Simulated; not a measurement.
# Pr2S2O5Ti2, PBE: a self-consistent calculation at fixed positions

Program: an electronic-structure code (development build), plane waves with its own PAW datasets. The cell is a known structure type with other elements put in, at an estimated volume. It was generated, and needn't be a real material.

## Input

Lengths are in Å, energies in eV and positions fractional. Keys for the starting density, mixing and convergence are left out.

```yaml
crystal:
  lattice:
    - [0.0, 3.794907, 0.0]
    - [3.794907, 0.0, 0.0]
    - [1.897453, 1.897453, -11.457418]
  atoms:
    - { symbol: Pr, position: [0.1665, 0.1665, 0.667] }
    - { symbol: Pr, position: [0.8335, 0.8335, 0.333] }
    - { symbol: S, position: [0.7046, 0.7046, 0.5908] }
    - { symbol: S, position: [0.2954, 0.2954, 0.4092] }
    - { symbol: O, position: [0.0981, 0.5981, 0.8038] }
    - { symbol: O, position: [0.5981, 0.0981, 0.8038] }
    - { symbol: O, position: [0.9019, 0.4019, 0.1962] }
    - { symbol: O, position: [0.4019, 0.9019, 0.1962] }
    - { symbol: Ti, position: [0.57884, 0.57884, 0.84232] }
    - { symbol: Ti, position: [0.42116, 0.42116, 0.15768] }
    - { symbol: O, position: [0.5, 0.5, 0.0] }
kpoints:
  mp_grid: { grid: [5, 5, 2], shift: [0.5, 0.5, 0.5] }
magnetization:
  spin_polarized: false
scf:
  occupations: { method: fermi_dirac, width: 0.0768 }
  lower_state_search: "off"
hamiltonian:
  pseudopotentials: { kind: paw }
  xc: pbe
basis:
  ecutwfc: 420
```

## Result

- Free energy: -23527.6661 eV per cell, -2138.8787 eV per atom (its zero depends on the PAW datasets)
- Energy extrapolated to zero smearing: -23527.3563 eV per cell
- Valence electrons: 92
- k-points at the start of the run: 15
- Spin: not polarised

Electrons near each atom are the smooth valence density's integral over a sphere (radii in Å: Pr 1.40, S 1.32, O 0.95, Ti 1.40). The spheres may overlap, only waves up to 11 Å⁻¹ are summed, and the values aren't ionic charges.

| Atom | Electrons |
|---|---|
| Pr 1 | 10.49 |
| Pr 2 | 10.49 |
| S 3 | 5.47 |
| S 4 | 5.47 |
| O 5 | 5.75 |
| O 6 | 5.75 |
| O 7 | 5.75 |
| O 8 | 5.75 |
| Ti 9 | 12.05 |
| Ti 10 | 12.05 |
| O 11 | 5.74 |

Long-wave Fourier components of the smooth valence density, as its integral over the cell times exp(-iG·r), in electrons:

| h k l | d, Å | Re | Im |
|---|---|---|---|
| 0 0 1 | 11.457 | 4.62 | 0.00 |
| 0 0 2 | 5.729 | -25.8 | 0.00 |
| 0 0 3 | 3.819 | -12.7 | 0.00 |
| 0 1 1 | 3.744 | -14.4 | 0.00 |
| 1 0 1 | 3.744 | -14.4 | 0.00 |
| 0 1 0 | 3.744 | -14.4 | 0.00 |
| 1 0 0 | 3.744 | -14.4 | 0.00 |
| 0 1 2 | 3.399 | -14.3 | 0.00 |
| 0 1 -1 | 3.399 | -14.3 | 0.00 |
| 1 0 2 | 3.399 | -14.3 | 0.00 |
| 1 0 -1 | 3.399 | -14.3 | 0.00 |
| 0 1 3 | 2.923 | 6.92 | 0.00 |
| 0 1 -2 | 2.923 | 6.92 | 0.00 |
| 1 0 3 | 2.923 | 6.92 | 0.00 |

This state isn't known to be the ground state.
